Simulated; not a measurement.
# F6Cr2K2, r2SCAN: a self-consistent calculation at fixed positions

Program: an electronic-structure code (development build), plane waves with its own PAW datasets. The cell is strained, with displaced atoms. It was generated, and needn't be a real material.

## Input

Lengths are in Å, energies in eV and positions fractional. Keys for the starting density, mixing and convergence are left out.

```yaml
crystal:
  lattice:
    - [-0.458826, 6.055139, 0.011329]
    - [2.60193, 2.98877, 4.303284]
    - [2.64676, 2.974975, -4.322414]
  atoms:
    - { symbol: F, position: [0.972276, 0.293924, 0.218215] }
    - { symbol: F, position: [0.073254, 0.75945, 0.752723] }
    - { symbol: F, position: [0.498466, 0.200595, 0.78252] }
    - { symbol: F, position: [0.502287, 0.729481, 0.253191] }
    - { symbol: F, position: [0.427426, 0.294029, 0.304063] }
    - { symbol: F, position: [0.517875, 0.731365, 0.758595] }
    - { symbol: Cr, position: [0.451479, 0.503503, 0.560804] }
    - { symbol: K, position: [0.009613, 0.256706, 0.772476] }
    - { symbol: K, position: [0.954969, 0.772681, 0.287674] }
    - { symbol: Cr, position: [0.495477, 0.005961, 0.001167] }
kpoints:
  mp_grid: { grid: [4, 4, 4], shift: [0.0, 0.0, 0.0] }
magnetization:
  spin_polarized: false
scf:
  occupations: { method: tetrahedron }
  lower_state_search: "off"
hamiltonian:
  pseudopotentials: { kind: paw }
  xc: r2scan
basis:
  ecutwfc: 500
```

## Result

- Free energy: -14711.9778 eV per cell, -1471.1978 eV per atom (its zero depends on the PAW datasets)
- Valence electrons: 88
- k-points at the start of the run: 36
- Spin: not polarised

Electrons near each atom are the smooth valence density's integral over a sphere (radii in Å: F 0.96, Cr 1.40, K 1.40). The spheres may overlap, only waves up to 11 Å⁻¹ are summed, and the values aren't ionic charges.

| Atom | Electrons |
|---|---|
| F 1 | 6.70 |
| F 2 | 6.84 |
| F 3 | 6.79 |
| F 4 | 6.70 |
| F 5 | 6.75 |
| F 6 | 6.76 |
| Cr 7 | 14.12 |
| K 8 | 7.84 |
| K 9 | 7.82 |
| Cr 10 | 13.62 |

Long-wave Fourier components of the smooth valence density, as its integral over the cell times exp(-iG·r), in electrons:

| h k l | d, Å | Re | Im |
|---|---|---|---|
| 1 1 0 | 4.958 | -2.05 | 1.92 |
| 1 0 1 | 4.945 | 4.18 | -1.39 |
| 0 0 1 | 4.769 | 1.00 | 4.52 |
| 0 1 0 | 4.724 | -2.10 | 0.43 |
| 1 0 0 | 4.345 | -21.8 | -6.01 |
| 0 1 -1 | 4.313 | 21.3 | -3.42 |
| 1 1 1 | 3.965 | -20.8 | -0.91 |
| 1 1 -1 | 3.076 | -16.6 | -11.9 |
| 1 -1 1 | 3.046 | -19.5 | -3.23 |
| 2 1 1 | 3.023 | 20.4 | 5.06 |
| 1 0 2 | 2.926 | -15.3 | 1.35 |
| 1 2 0 | 2.911 | -17.0 | 8.41 |
| 0 1 1 | 2.842 | 16.8 | -1.89 |
| 2 1 0 | 2.649 | 8.22 | -6.09 |

This state isn't known to be the ground state.
